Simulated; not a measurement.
# Ce6Tl2, PBE: a self-consistent calculation at fixed positions

Program: an electronic-structure code (development build), plane waves with its own PAW datasets. The cell is strained, with displaced atoms. It was generated, and needn't be a real material.

## Input

Lengths are in Å, energies in eV and positions fractional. Keys for the starting density, mixing and convergence are left out.

```yaml
crystal:
  lattice:
    - [9.910954, -0.054725, 0.100515]
    - [-0.027363, 4.990003, -0.047466]
    - [0.050257, -0.047466, 5.093587]
  atoms:
    - { symbol: Ce, position: [0.002806, 0.495541, 0.51505] }
    - { symbol: Ce, position: [0.512166, 0.465975, 0.521587] }
    - { symbol: Ce, position: [0.245607, 0.997957, 0.505568] }
    - { symbol: Ce, position: [0.750046, 0.018348, 0.517387] }
    - { symbol: Ce, position: [0.247062, 0.483541, 0.995044] }
    - { symbol: Ce, position: [0.753031, 0.498297, 0.982343] }
    - { symbol: Tl, position: [0.994646, 0.994519, 0.007848] }
    - { symbol: Tl, position: [0.491535, 0.00707, 0.011074] }
kpoints:
  mp_grid: { grid: [2, 4, 4], shift: [0.0, 0.0, 0.0] }
magnetization:
  spin_polarized: true
scf:
  occupations: { method: fermi_dirac }
hamiltonian:
  pseudopotentials: { kind: paw }
  xc: pbe
basis:
  ecutwfc: 420
```

## Result

- Free energy: -62342.9243 eV per cell, -7792.8655 eV per atom (its zero depends on the PAW datasets)
- Energy extrapolated to zero smearing: -62342.3999 eV per cell
- Valence electrons: 98
- k-points at the start of the run: 20
- Spin: collinear
- Total spin moment of the cell: about 7.4 μB

Electrons near each atom are the smooth valence density's integral over a sphere (radii in Å: Ce 1.40, Tl 1.40). The spheres may overlap, only waves up to 11 Å⁻¹ are summed, and the values aren't ionic charges. The spin moments are the program's own, from other spheres that don't overlap.

| Atom | Electrons | Spin moment, μB |
|---|---|---|
| Ce 1 | 9.41 | 1.06 |
| Ce 2 | 9.40 | 1.01 |
| Ce 3 | 9.39 | 1.07 |
| Ce 4 | 9.41 | 1.00 |
| Ce 5 | 9.38 | 1.06 |
| Ce 6 | 9.40 | 1.00 |
| Tl 7 | 11.37 | -0.02 |
| Tl 8 | 11.36 | -0.02 |

Long-wave Fourier components of the smooth valence density, as the integral over the cell of the density times exp(-iG·r), in electrons:

| h k l | d, Å | Re | Im |
|---|---|---|---|
| 1 0 0 | 9.909 | 0.76 | 0.41 |
| 0 0 1 | 5.092 | 3.95 | 3.12 |
| 0 1 0 | 4.989 | 4.09 | -3.90 |
| 2 0 0 | 4.955 | 3.78 | -0.22 |
| 1 0 1 | 4.566 | -1.26 | -0.73 |
| 1 0 -1 | 4.493 | 1.30 | -0.56 |
| 1 -1 0 | 4.476 | -0.62 | -2.86 |
| 1 1 0 | 4.437 | 0.10 | 1.43 |
| 0 1 -1 | 3.597 | 4.32 | 3.64 |
| 2 0 1 | 3.587 | 5.01 | 1.52 |
| 2 -1 0 | 3.535 | 5.07 | 2.33 |
| 0 1 1 | 3.531 | 4.94 | -1.04 |
| 2 0 -1 | 3.516 | 4.60 | 4.13 |
| 2 1 0 | 3.497 | 4.70 | 1.96 |

This state isn't known to be the ground state. An open f shell has many self-consistent states, and a run often ends in a higher one.
